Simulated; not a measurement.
# K2ScF6Na, PBE: a self-consistent calculation at fixed positions

Program: an electronic-structure code (development build), plane waves with its own PAW datasets. The cell is strained, with displaced atoms. It was generated, and needn't be a real material.

## Input

Lengths are in Å, energies in eV and positions fractional. Keys for the starting density, mixing and convergence are left out.

```yaml
crystal:
  lattice:
    - [-0.110471, 4.24608, 4.288779]
    - [4.256058, -0.041924, 4.220232]
    - [4.337656, 4.259131, -0.123522]
  atoms:
    - { symbol: K, position: [0.267187, 0.250167, 0.243253] }
    - { symbol: K, position: [0.758253, 0.751407, 0.744428] }
    - { symbol: Sc, position: [0.020967, 0.981606, 0.991447] }
    - { symbol: F, position: [0.773132, 0.24923, 0.221679] }
    - { symbol: F, position: [0.222008, 0.773414, 0.223715] }
    - { symbol: F, position: [0.237189, 0.765684, 0.758703] }
    - { symbol: F, position: [0.750408, 0.228613, 0.780711] }
    - { symbol: F, position: [0.230894, 0.224448, 0.771222] }
    - { symbol: F, position: [0.752543, 0.778618, 0.246955] }
    - { symbol: Na, position: [0.497292, 0.50434, 0.493334] }
kpoints:
  mp_grid: { grid: [4, 4, 4], shift: [0.0, 0.5, 0.5] }
magnetization:
  spin_polarized: false
scf:
  occupations: { method: fermi_dirac }
  lower_state_search: "off"
hamiltonian:
  pseudopotentials: { kind: paw }
  xc: pbe
basis:
  ecutwfc: 420
```

## Result

- Free energy: -11564.0629 eV per cell, -1156.4063 eV per atom (its zero depends on the PAW datasets)
- Energy extrapolated to zero smearing: -11564.0629 eV per cell
- Valence electrons: 80
- k-points at the start of the run: 32
- Spin: not polarised

Electrons near each atom are the smooth valence density's integral over a sphere (radii in Å: K 1.40, Sc 1.40, F 0.96, Na 1.40). The spheres may overlap, only waves up to 11 Å⁻¹ are summed, and the values aren't ionic charges.

| Atom | Electrons |
|---|---|
| K 1 | 7.79 |
| K 2 | 7.79 |
| Sc 3 | 10.46 |
| F 4 | 6.70 |
| F 5 | 6.76 |
| F 6 | 6.73 |
| F 7 | 6.71 |
| F 8 | 6.73 |
| F 9 | 6.71 |
| Na 10 | 8.40 |

Long-wave Fourier components of the smooth valence density, as its integral over the cell times exp(-iG·r), in electrons:

| h k l | d, Å | Re | Im |
|---|---|---|---|
| 0 0 1 | 5.063 | 5.61 | 0.11 |
| 1 0 0 | 5.042 | 3.75 | -0.97 |
| 0 1 0 | 4.939 | 5.38 | 1.02 |
| 1 1 1 | 4.875 | 5.38 | 0.14 |
| 0 1 1 | 4.349 | 15.1 | -0.30 |
| 1 1 0 | 4.313 | 15.5 | 0.38 |
| 1 0 1 | 4.273 | 15.6 | -0.22 |
| 1 0 -1 | 3.132 | 12.6 | -1.67 |
| 1 -1 0 | 3.059 | 12.3 | -2.53 |
| 0 1 -1 | 3.055 | 13.0 | -2.34 |
| 1 1 2 | 3.037 | 12.7 | -0.85 |
| 2 1 1 | 3.016 | 12.6 | -4.18 |
| 1 2 1 | 2.997 | 12.5 | 2.12 |
| 1 -1 -1 | 2.651 | -3.21 | -1.58 |

This state isn't known to be the ground state.
